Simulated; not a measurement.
# Al2N6Ti7, PBE: a self-consistent calculation at fixed positions

Program: an electronic-structure code (development build), plane waves with its own PAW datasets. The cell is a crystal's, with a point defect. It was generated, and needn't be a real material.

## Input

Lengths are in Å, energies in eV and positions fractional. Keys for the starting density, mixing and convergence are left out.

```yaml
crystal:
  lattice:
    - [1.50193, 2.590085, 0.011905]
    - [-1.504766, 2.591722, 0.013831]
    - [-0.015062, 0.116225, 23.324229]
  atoms:
    - { symbol: Al, position: [0.353005, 0.326805, 0.255796] }
    - { symbol: Al, position: [0.648397, 0.702308, 0.752295] }
    - { symbol: "N", position: [0.994282, 0.982424, 0.990854] }
    - { symbol: "N", position: [0.037533, 0.016854, 0.498455] }
    - { symbol: Ti, position: [0.012791, 0.97596, 0.656565] }
    - { symbol: Ti, position: [0.956642, 0.996138, 0.341916] }
    - { symbol: Ti, position: [0.001408, 0.035197, 0.847851] }
    - { symbol: Ti, position: [0.348731, 0.30473, 0.044826] }
    - { symbol: Ti, position: [0.641955, 0.73834, 0.549946] }
    - { symbol: Ti, position: [0.288245, 0.348384, 0.450709] }
    - { symbol: Ti, position: [0.647474, 0.629996, 0.944184] }
    - { symbol: "N", position: [0.663864, 0.674519, 0.106854] }
    - { symbol: "N", position: [0.398648, 0.271591, 0.605151] }
    - { symbol: "N", position: [0.661204, 0.689781, 0.395069] }
    - { symbol: "N", position: [0.396226, 0.350648, 0.893665] }
kpoints:
  mp_grid: { grid: [7, 7, 1], shift: [0.0, 0.0, 0.0] }
magnetization:
  spin_polarized: false
scf:
  occupations: { method: gaussian, width: 0.2334 }
  lower_state_search: "off"
hamiltonian:
  pseudopotentials: { kind: paw }
  xc: pbe
basis:
  ecutwfc: 420
```

## Result

- Free energy: -20892.1329 eV per cell, -1392.8089 eV per atom (its zero depends on the PAW datasets)
- Energy extrapolated to zero smearing: -20892.0460 eV per cell
- Valence electrons: 120
- k-points at the start of the run: 25
- Spin: not polarised

Electrons near each atom are the smooth valence density's integral over a sphere (radii in Å: Al 1.40, N 1.02, Ti 1.40). The spheres may overlap, only waves up to 11 Å⁻¹ are summed, and the values aren't ionic charges.

| Atom | Electrons |
|---|---|
| Al 1 | 2.02 |
| Al 2 | 2.18 |
| N 3 | 5.10 |
| N 4 | 5.15 |
| Ti 5 | 11.31 |
| Ti 6 | 11.37 |
| Ti 7 | 11.60 |
| Ti 8 | 11.29 |
| Ti 9 | 11.81 |
| Ti 10 | 11.83 |
| Ti 11 | 12.18 |
| N 12 | 4.47 |
| N 13 | 5.04 |
| N 14 | 4.99 |
| N 15 | 5.19 |

Long-wave Fourier components of the smooth valence density, as its integral over the cell times exp(-iG·r), in electrons:

| h k l | d, Å | Re | Im |
|---|---|---|---|
| 0 0 1 | 23.323 | -6.37 | 10.7 |
| 0 0 2 | 11.662 | 33.2 | 12.8 |
| 0 0 3 | 7.774 | 10.5 | 5.21 |
| 0 0 4 | 5.831 | -12.8 | -5.15 |
| 0 0 5 | 4.665 | -4.61 | -8.34 |
| 0 0 6 | 3.887 | 8.32 | -2.82 |
| 0 0 7 | 3.332 | -4.91 | 1.52 |
| 0 0 8 | 2.915 | -7.23 | 5.17 |
| 0 1 0 | 2.602 | 9.62 | -0.36 |
| 1 0 0 | 2.599 | 3.68 | 0.81 |
| 0 0 9 | 2.591 | 6.53 | 2.21 |
| 1 1 0 | 2.591 | 5.98 | 0.35 |
| 0 1 1 | 2.587 | -7.02 | 2.35 |
| 1 0 1 | 2.584 | -4.66 | 4.41 |

This state isn't known to be the ground state.
